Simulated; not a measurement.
# Ge8Cs2, r2SCAN: a self-consistent calculation at fixed positions

Program: an electronic-structure code (development build), plane waves with its own PAW datasets. The cell is a known structure type with other elements put in, then strained and with its atoms displaced. It was generated, and needn't be a real material.

## Input

Lengths are in Å, energies in eV and positions fractional. Keys for the starting density, mixing and convergence are left out.

```yaml
crystal:
  lattice:
    - [7.487999, -0.005075, 0.078717]
    - [-0.00441, 6.459826, 0.048098]
    - [-1.474765, 0.039605, 5.273715]
  atoms:
    - { symbol: Ge, position: [0.12009, 0.259838, 0.050916] }
    - { symbol: Ge, position: [0.899556, 0.765987, 0.91946] }
    - { symbol: Ge, position: [0.125287, 0.24232, 0.682788] }
    - { symbol: Ge, position: [0.922829, 0.743269, 0.296878] }
    - { symbol: Ge, position: [0.349012, 0.01155, 0.200741] }
    - { symbol: Ge, position: [0.726061, 0.472339, 0.826502] }
    - { symbol: Ge, position: [0.669669, 0.006495, 0.835866] }
    - { symbol: Ge, position: [0.301191, 0.500306, 0.175585] }
    - { symbol: Cs, position: [0.704484, 0.263067, 0.323156] }
    - { symbol: Cs, position: [0.315948, 0.750313, 0.690625] }
kpoints:
  mp_grid: { grid: [3, 3, 4], shift: [0.5, 0.5, 0.0] }
magnetization:
  spin_polarized: false
scf:
  occupations: { method: fermi_dirac }
  lower_state_search: "off"
hamiltonian:
  pseudopotentials: { kind: paw }
  xc: r2scan
basis:
  ecutwfc: 500
```

## Result

- Free energy: -45782.9390 eV per cell, -4578.2939 eV per atom (its zero depends on the PAW datasets)
- Energy extrapolated to zero smearing: -45782.8471 eV per cell
- Valence electrons: 130
- k-points at the start of the run: 19
- Spin: not polarised

Electrons near each atom are the smooth valence density's integral over a sphere (radii in Å: Ge 1.40, Cs 1.40). The spheres may overlap, only waves up to 11 Å⁻¹ are summed, and the values aren't ionic charges.

| Atom | Electrons |
|---|---|
| Ge 1 | 13.79 |
| Ge 2 | 13.57 |
| Ge 3 | 13.05 |
| Ge 4 | 13.05 |
| Ge 5 | 12.78 |
| Ge 6 | 12.85 |
| Ge 7 | 12.85 |
| Ge 8 | 13.10 |
| Cs 9 | 6.81 |
| Cs 10 | 6.82 |

Long-wave Fourier components of the smooth valence density, as its integral over the cell times exp(-iG·r), in electrons:

| h k l | d, Å | Re | Im |
|---|---|---|---|
| 1 0 0 | 7.232 | 15.7 | -2.73 |
| 0 1 0 | 6.459 | 0.16 | -3.63 |
| 0 0 1 | 5.288 | 29.8 | 0.52 |
| 1 0 -1 | 4.920 | 26.0 | 0.22 |
| 1 1 0 | 4.824 | -23.3 | 3.98 |
| 1 -1 0 | 4.811 | 10.1 | -2.79 |
| 0 1 1 | 4.122 | 4.00 | 0.73 |
| 0 1 -1 | 4.063 | -5.24 | -1.82 |
| 1 -1 -1 | 3.936 | 19.2 | 0.97 |
| 1 1 -1 | 3.891 | -26.8 | 3.65 |
| 1 0 1 | 3.823 | -18.0 | 4.52 |
| 2 0 0 | 3.616 | -23.9 | 2.73 |
| 2 0 -1 | 3.428 | -38.4 | 7.12 |
| 1 1 1 | 3.307 | 1.27 | 4.65 |

This state isn't known to be the ground state.
